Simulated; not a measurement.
# Ca2In4Mo4, PBE: a self-consistent calculation at fixed positions

Program: an electronic-structure code (development build), plane waves with its own PAW datasets. The cell is disordered. It was generated, and needn't be a real material.

## Input

Lengths are in Å, energies in eV and positions fractional. Keys for the starting density, mixing and convergence are left out.

```yaml
crystal:
  lattice:
    - [7.248755, 1.496463, -0.220641]
    - [0.355758, 6.326564, -0.563151]
    - [0.832452, 0.140959, 5.260378]
  atoms:
    - { symbol: Ca, position: [0.604522, 0.104214, 0.759981] }
    - { symbol: Ca, position: [0.799203, 0.49233, 0.68115] }
    - { symbol: In, position: [0.969427, 0.180259, 0.223059] }
    - { symbol: In, position: [0.426774, 0.75872, 0.577405] }
    - { symbol: In, position: [0.708063, 0.880775, 0.234799] }
    - { symbol: In, position: [0.181744, 0.579991, 0.326023] }
    - { symbol: Mo, position: [0.342877, 0.904705, 0.102266] }
    - { symbol: Mo, position: [0.570169, 0.348642, 0.281472] }
    - { symbol: Mo, position: [0.081708, 0.721917, 0.853044] }
    - { symbol: Mo, position: [0.208351, 0.203057, 0.601185] }
kpoints:
  mp_grid: { grid: [3, 3, 4], shift: [0.5, 0.5, 0.0] }
magnetization:
  spin_polarized: false
scf:
  occupations: { method: fermi_dirac }
  lower_state_search: "off"
hamiltonian:
  pseudopotentials: { kind: paw }
  xc: pbe
basis:
  ecutwfc: 420
```

## Result

- Free energy: -45840.1972 eV per cell, -4584.0197 eV per atom (its zero depends on the PAW datasets)
- Energy extrapolated to zero smearing: -45839.9711 eV per cell
- Valence electrons: 128
- k-points at the start of the run: 19
- Spin: not polarised

Electrons near each atom are the smooth valence density's integral over a sphere (radii in Å: Ca 1.40, In 1.40, Mo 1.40). The spheres may overlap, only waves up to 11 Å⁻¹ are summed, and the values aren't ionic charges.

| Atom | Electrons |
|---|---|
| Ca 1 | 8.63 |
| Ca 2 | 8.58 |
| In 3 | 11.54 |
| In 4 | 11.78 |
| In 5 | 11.58 |
| In 6 | 11.63 |
| Mo 7 | 12.43 |
| Mo 8 | 12.44 |
| Mo 9 | 12.35 |
| Mo 10 | 12.31 |

Long-wave Fourier components of the smooth valence density, as its integral over the cell times exp(-iG·r), in electrons:

| h k l | d, Å | Re | Im |
|---|---|---|---|
| 1 0 0 | 7.075 | -5.57 | -11.9 |
| 0 1 0 | 6.121 | 6.34 | 5.80 |
| 1 1 0 | 5.399 | 2.38 | -3.23 |
| 0 0 1 | 5.262 | -9.77 | -12.6 |
| 1 0 1 | 4.557 | 10.6 | 6.81 |
| 0 1 -1 | 4.179 | 17.2 | 11.6 |
| 1 -1 0 | 4.116 | -18.9 | 3.22 |
| 1 0 -1 | 3.952 | 2.55 | 0.85 |
| 1 1 1 | 3.834 | 7.76 | -3.86 |
| 0 1 1 | 3.825 | 7.32 | 5.09 |
| 1 1 -1 | 3.706 | 0.52 | 16.5 |
| 2 0 0 | 3.538 | -4.35 | -14.1 |
| 1 -1 1 | 3.499 | 7.79 | -15.2 |
| 2 1 0 | 3.495 | -7.97 | 1.31 |

This state isn't known to be the ground state.
